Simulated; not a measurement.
# P2K5, PBE: a self-consistent calculation at fixed positions

Program: an electronic-structure code (development build), plane waves with its own PAW datasets. The cell is a crystal's, with a point defect. It was generated, and needn't be a real material.

## Input

Lengths are in Å, energies in eV and positions fractional. Keys for the starting density, mixing and convergence are left out.

```yaml
crystal:
  lattice:
    - [3.000785, 4.98822, -0.200929]
    - [-3.01984, 4.999221, -0.078091]
    - [-0.216925, -0.28448, 10.171907]
  atoms:
    - { symbol: P, position: [0.369506, 0.314429, 0.258639] }
    - { symbol: P, position: [0.661246, 0.670348, 0.750836] }
    - { symbol: K, position: [0.323093, 0.342282, 0.583421] }
    - { symbol: K, position: [0.333954, 0.331272, 0.906748] }
    - { symbol: K, position: [0.694654, 0.64517, 0.414871] }
    - { symbol: K, position: [0.000772, 0.999572, 0.245044] }
    - { symbol: K, position: [0.020695, 0.985485, 0.766612] }
kpoints:
  mp_grid: { grid: [4, 4, 2], shift: [0.5, 0.5, 0.0] }
magnetization:
  spin_polarized: false
scf:
  occupations: { method: fermi_dirac, width: 0.0657 }
  lower_state_search: "off"
hamiltonian:
  pseudopotentials: { kind: paw }
  xc: pbe
total_charge: 1
basis:
  ecutwfc: 420
```

## Result

- Free energy: -9203.0300 eV per cell, -1314.7186 eV per atom (its zero depends on the PAW datasets)
- Energy extrapolated to zero smearing: -9202.9116 eV per cell
- Valence electrons: 54
- k-points at the start of the run: 16
- Spin: not polarised

Electrons near each atom are the smooth valence density's integral over a sphere (radii in Å: P 1.39, K 1.40). The spheres may overlap, only waves up to 11 Å⁻¹ are summed, and the values aren't ionic charges.

| Atom | Electrons |
|---|---|
| P 1 | 4.02 |
| P 2 | 4.04 |
| K 3 | 7.81 |
| K 4 | 7.79 |
| K 5 | 7.80 |
| K 6 | 7.80 |
| K 7 | 7.82 |

Long-wave Fourier components of the smooth valence density, as its integral over the cell times exp(-iG·r), in electrons:

| h k l | d, Å | Re | Im |
|---|---|---|---|
| 0 0 1 | 10.153 | -6.54 | 4.50 |
| 0 1 0 | 5.165 | -1.00 | -5.89 |
| 1 0 0 | 5.140 | 0.20 | -6.17 |
| 0 0 2 | 5.077 | -11.9 | 7.90 |
| 1 1 0 | 4.988 | -0.32 | 5.90 |
| 1 0 -1 | 4.710 | -1.97 | -3.21 |
| 0 1 1 | 4.616 | 6.83 | -6.20 |
| 0 1 -1 | 4.590 | 2.99 | -2.34 |
| 1 1 -1 | 4.579 | 6.65 | 6.50 |
| 1 0 1 | 4.471 | 7.48 | -6.60 |
| 1 1 1 | 4.381 | 1.40 | 2.26 |
| 1 0 -2 | 3.735 | -7.70 | 0.11 |
| 1 1 -2 | 3.662 | -17.4 | 4.44 |
| 0 1 2 | 3.633 | -17.3 | -4.91 |

This state isn't known to be the ground state.
